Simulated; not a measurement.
# LuC2O2, a composed functional: a self-consistent calculation at fixed positions

Program: an electronic-structure code (development build), plane waves with its own PAW datasets. The system is an isolated atom, molecule or cluster in a periodic box.

## Input

Lengths are in Å, energies in eV and positions fractional. Keys for the starting density, mixing and convergence are left out.

```yaml
crystal:
  lattice:
    - [19.018896, 0.0, 0.0]
    - [0.0, 19.018896, 0.0]
    - [0.0, 0.0, 19.018896]
  atoms:
    - { symbol: Lu, position: [0.5, 0.5, 0.5] }
    - { symbol: C, position: [0.5, 0.5, 0.635764701] }
    - { symbol: O, position: [0.5, 0.5, 0.69623088] }
    - { symbol: C, position: [0.5, 0.5, 0.364235299] }
    - { symbol: O, position: [0.5, 0.5, 0.30376912] }
kpoints:
  mp_grid: { grid: [1, 1, 1], shift: [0.0, 0.0, 0.0] }
magnetization:
  spin_polarized: false
scf:
  occupations: { method: gaussian, width: 0.0349 }
  lower_state_search: "off"
hamiltonian:
  pseudopotentials: { kind: paw }
  xc:
    exchange: { pbe: { weight: 1.0, kappa: 0.958, mu: 0.2688 } }
    correlation: { pbe: { weight: 1.0, beta: 0.066 } }
total_charge: -1
basis:
  ecutwfc: 420
```

## Result

- Free energy: -16452.0097 eV per cell, -3290.4019 eV per atom (its zero depends on the PAW datasets)
- Energy extrapolated to zero smearing: -16451.9879 eV per cell
- Valence electrons: 46
- k-points at the start of the run: 1
- Spin: not polarised

Electrons near each atom are the smooth valence density's integral over a sphere (radii in Å: Lu 1.40, C 1.06, O 0.95). The spheres may overlap, only waves up to 11 Å⁻¹ are summed, and the values aren't ionic charges.

| Atom | Electrons |
|---|---|
| Lu 1 | 22.72 |
| C 2 | 4.75 |
| O 3 | 6.00 |
| C 4 | 4.75 |
| O 5 | 6.00 |

Long-wave Fourier components of the smooth valence density, as its integral over the cell times exp(-iG·r), in electrons:

| h k l | d, Å | Re | Im |
|---|---|---|---|
| 0 0 1 | 19.019 | -34.3 | 0.00 |
| 0 1 0 | 19.019 | -45.2 | 0.00 |
| 1 0 0 | 19.019 | -45.2 | 0.00 |
| 0 1 1 | 13.448 | 33.8 | 0.00 |
| 0 1 -1 | 13.448 | 33.8 | 0.00 |
| 1 0 1 | 13.448 | 33.8 | 0.00 |
| 1 0 -1 | 13.448 | 33.8 | 0.00 |
| 1 1 0 | 13.448 | 44.6 | 0.00 |
| 1 -1 0 | 13.448 | 44.6 | 0.00 |
| 1 1 1 | 10.981 | -33.3 | 0.00 |
| 1 1 -1 | 10.981 | -33.3 | 0.00 |
| 1 -1 1 | 10.981 | -33.3 | 0.00 |
| 1 -1 -1 | 10.981 | -33.3 | 0.00 |
| 0 0 2 | 9.509 | 13.8 | 0.00 |

This state isn't known to be the ground state.
